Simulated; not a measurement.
# Se2Ce2F2, a composed functional: a self-consistent calculation at fixed positions

Program: an electronic-structure code (development build), plane waves with its own PAW datasets. The cell is a known structure type with other elements put in, at an estimated volume. It was generated, and needn't be a real material.

## Input

Lengths are in Å, energies in eV and positions fractional. Keys for the starting density, mixing and convergence are left out.

```yaml
crystal:
  lattice:
    - [4.109905, 0.0, 0.0]
    - [0.0, 4.109905, 0.0]
    - [0.0, 0.0, 7.150966]
  atoms:
    - { symbol: Se, position: [0.25, 0.25, 0.6493] }
    - { symbol: Se, position: [0.75, 0.75, 0.3507] }
    - { symbol: Ce, position: [0.25, 0.25, 0.22921] }
    - { symbol: Ce, position: [0.75, 0.75, 0.77079] }
    - { symbol: F, position: [0.75, 0.25, 0.0] }
    - { symbol: F, position: [0.25, 0.75, 0.0] }
kpoints:
  mp_grid: { grid: [5, 5, 3], shift: [0.5, 0.5, 0.0] }
magnetization:
  spin_polarized: false
scf:
  occupations: { method: fermi_dirac }
  lower_state_search: "off"
hamiltonian:
  pseudopotentials: { kind: paw }
  xc: { exchange: { pbe: 0.87, rpbe: 0.13 }, correlation: pbe }
total_charge: -1
basis:
  ecutwfc: 420
```

## Result

- Free energy: -25709.2924 eV per cell, -4284.8821 eV per atom (its zero depends on the PAW datasets)
- Energy extrapolated to zero smearing: -25708.9684 eV per cell
- Valence electrons: 71
- k-points at the start of the run: 12
- Spin: not polarised

Electrons near each atom are the smooth valence density's integral over a sphere (radii in Å: Se 1.40, Ce 1.40, F 0.96). The spheres may overlap, only waves up to 11 Å⁻¹ are summed, and the values aren't ionic charges.

| Atom | Electrons |
|---|---|
| Se 1 | 15.23 |
| Se 2 | 15.23 |
| Ce 3 | 9.41 |
| Ce 4 | 9.41 |
| F 5 | 6.72 |
| F 6 | 6.72 |

Long-wave Fourier components of the smooth valence density, as its integral over the cell times exp(-iG·r), in electrons:

| h k l | d, Å | Re | Im |
|---|---|---|---|
| 0 0 1 | 7.151 | -1.70 | 0.00 |
| 0 0 2 | 3.575 | -7.24 | 0.00 |
| 0 1 1 | 3.563 | 7.79 | 0.00 |
| 0 1 -1 | 3.563 | -7.79 | 0.00 |
| 1 0 1 | 3.563 | 7.79 | 0.00 |
| 1 0 -1 | 3.563 | -7.79 | 0.00 |
| 1 1 0 | 2.906 | -19.3 | 0.00 |
| 1 -1 0 | 2.906 | 19.3 | 0.00 |
| 0 1 2 | 2.697 | -21.3 | 0.00 |
| 0 1 -2 | 2.697 | 21.3 | 0.00 |
| 1 0 2 | 2.697 | -21.3 | 0.00 |
| 1 0 -2 | 2.697 | 21.3 | 0.00 |
| 1 1 1 | 2.692 | 21.3 | 0.00 |
| 1 1 -1 | 2.692 | 21.3 | 0.00 |

This state isn't known to be the ground state.
